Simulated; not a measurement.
# Li2Os3B5, a composed functional: a self-consistent calculation at fixed positions

Program: an electronic-structure code (development build), plane waves with its own PAW datasets. The cell is a known structure type with other elements put in, at an estimated volume. It was generated, and needn't be a real material.

## Input

Lengths are in Å, energies in eV and positions fractional. Keys for the starting density, mixing and convergence are left out.

```yaml
crystal:
  lattice:
    - [0.0, 3.650357, 0.0]
    - [0.580031, -1.825178, 4.763191]
    - [5.944944, -1.825178, 0.0]
  atoms:
    - { symbol: Li, position: [0.0527, 0.4389, 0.2321] }
    - { symbol: Li, position: [0.3817, 0.5611, 0.7679] }
    - { symbol: Os, position: [0.868, 0.8641, 0.4043] }
    - { symbol: Os, position: [0.5996, 0.1359, 0.5957] }
    - { symbol: B, position: [0.474, 0.065, 0.879] }
    - { symbol: B, position: [0.53, 0.935, 0.121] }
    - { symbol: Os, position: [0.0, 0.0, 0.0] }
    - { symbol: B, position: [0.733, 0.5, 0.5] }
    - { symbol: B, position: [0.358, 0.977, 0.313] }
    - { symbol: B, position: [0.068, 0.023, 0.687] }
kpoints:
  mp_grid: { grid: [5, 4, 3], shift: [0.5, 0.0, 0.5] }
magnetization:
  spin_polarized: false
scf:
  occupations: { method: fermi_dirac }
  lower_state_search: "off"
hamiltonian:
  pseudopotentials: { kind: paw }
  xc:
    exchange: { pbe: { weight: 1.0, kappa: 0.79, mu: 0.2388 } }
    correlation: pbe
basis:
  ecutwfc: 420
```

## Result

- Free energy: -35424.8512 eV per cell, -3542.4851 eV per atom (its zero depends on the PAW datasets)
- Energy extrapolated to zero smearing: -35424.8109 eV per cell
- Valence electrons: 69
- k-points at the start of the run: 31
- Spin: not polarised

Electrons near each atom are the smooth valence density's integral over a sphere (radii in Å: Li 1.40, Os 1.40, B 1.15). The spheres may overlap, only waves up to 11 Å⁻¹ are summed, and the values aren't ionic charges.

| Atom | Electrons |
|---|---|
| Li 1 | 2.79 |
| Li 2 | 2.79 |
| Os 3 | 16.48 |
| Os 4 | 16.48 |
| B 5 | 4.53 |
| B 6 | 4.53 |
| Os 7 | 16.20 |
| B 8 | 4.07 |
| B 9 | 4.37 |
| B 10 | 4.37 |

Long-wave Fourier components of the smooth valence density, as its integral over the cell times exp(-iG·r), in electrons:

| h k l | d, Å | Re | Im |
|---|---|---|---|
| 0 0 1 | 5.901 | -9.10 | 0.00 |
| 0 1 0 | 4.763 | 31.1 | 0.00 |
| 0 1 1 | 3.947 | 11.6 | 0.00 |
| 0 1 -1 | 3.505 | -7.33 | 0.00 |
| 1 0 0 | 3.313 | 6.15 | 11.0 |
| 1 -1 -1 | 3.313 | 6.14 | 11.0 |
| 1 -1 0 | 3.238 | 7.36 | -2.61 |
| 1 0 -1 | 3.238 | 7.36 | -2.61 |
| 0 0 2 | 2.951 | 11.4 | 0.00 |
| 0 1 2 | 2.656 | 1.32 | 0.00 |
| 1 0 1 | 2.633 | 8.25 | -17.2 |
| 1 -1 -2 | 2.633 | 8.25 | -17.2 |
| 1 0 -2 | 2.523 | 6.57 | -1.37 |
| 1 -1 1 | 2.523 | 6.57 | -1.37 |

This state isn't known to be the ground state.
